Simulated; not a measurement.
# Yb2Li2, r2SCAN: a self-consistent calculation at fixed positions

Program: an electronic-structure code (development build), plane waves with its own PAW datasets. The cell is a known structure type with other elements put in, at an estimated volume. It was generated, and needn't be a real material.

## Input

Lengths are in Å, energies in eV and positions fractional. Keys for the starting density, mixing and convergence are left out.

```yaml
crystal:
  lattice:
    - [0.0, 3.46736131, 3.46736131]
    - [3.46736131, 0.0, 3.46736131]
    - [3.46736131, 3.46736131, 0.0]
  atoms:
    - { symbol: Yb, position: [0.5, 0.5, 0.5] }
    - { symbol: Yb, position: [0.75, 0.75, 0.75] }
    - { symbol: Li, position: [0.0, 0.0, 0.0] }
    - { symbol: Li, position: [0.25, 0.25, 0.25] }
kpoints:
  mp_grid: { grid: [5, 5, 5], shift: [0.0, 0.0, 0.0] }
magnetization:
  spin_polarized: true
scf:
  occupations: { method: fermi_dirac }
hamiltonian:
  pseudopotentials: { kind: paw }
  xc: r2scan
basis:
  ecutwfc: 500
```

## Result

- Free energy: -28020.5743 eV per cell, -7005.1436 eV per atom (its zero depends on the PAW datasets)
- Energy extrapolated to zero smearing: -28020.4738 eV per cell
- Valence electrons: 54
- k-points at the start of the run: 10
- Spin: collinear, with every site's spin moment under 0.01 μB

Electrons near each atom are the smooth valence density's integral over a sphere (radii in Å: Yb 1.40, Li 1.40). The spheres may overlap, only waves up to 11 Å⁻¹ are summed, and the values aren't ionic charges.

| Atom | Electrons |
|---|---|
| Yb 1 | 22.18 |
| Yb 2 | 22.18 |
| Li 3 | 2.79 |
| Li 4 | 2.79 |

Long-wave Fourier components of the smooth valence density, as its integral over the cell times exp(-iG·r), in electrons:

| h k l | d, Å | Re | Im |
|---|---|---|---|
| 0 0 1 | 4.004 | -16.7 | 16.7 |
| 0 1 0 | 4.004 | -16.7 | 16.7 |
| 1 0 0 | 4.004 | -16.7 | 16.7 |
| 1 1 1 | 4.004 | -16.7 | -16.7 |
| 0 1 -1 | 2.452 | 32.0 | 0.00 |
| 1 0 -1 | 2.452 | 32.0 | 0.00 |
| 1 1 2 | 2.452 | 32.0 | 0.00 |
| 1 2 1 | 2.452 | 32.0 | 0.00 |
| 1 -1 0 | 2.452 | 32.0 | 0.00 |
| 2 1 1 | 2.452 | 32.0 | 0.00 |
| 0 1 2 | 2.091 | -11.0 | -11.0 |
| 0 2 1 | 2.091 | -11.0 | -11.0 |
| 1 0 2 | 2.091 | -11.0 | -11.0 |
| 1 1 -1 | 2.091 | -11.0 | 11.0 |

This state isn't known to be the ground state.
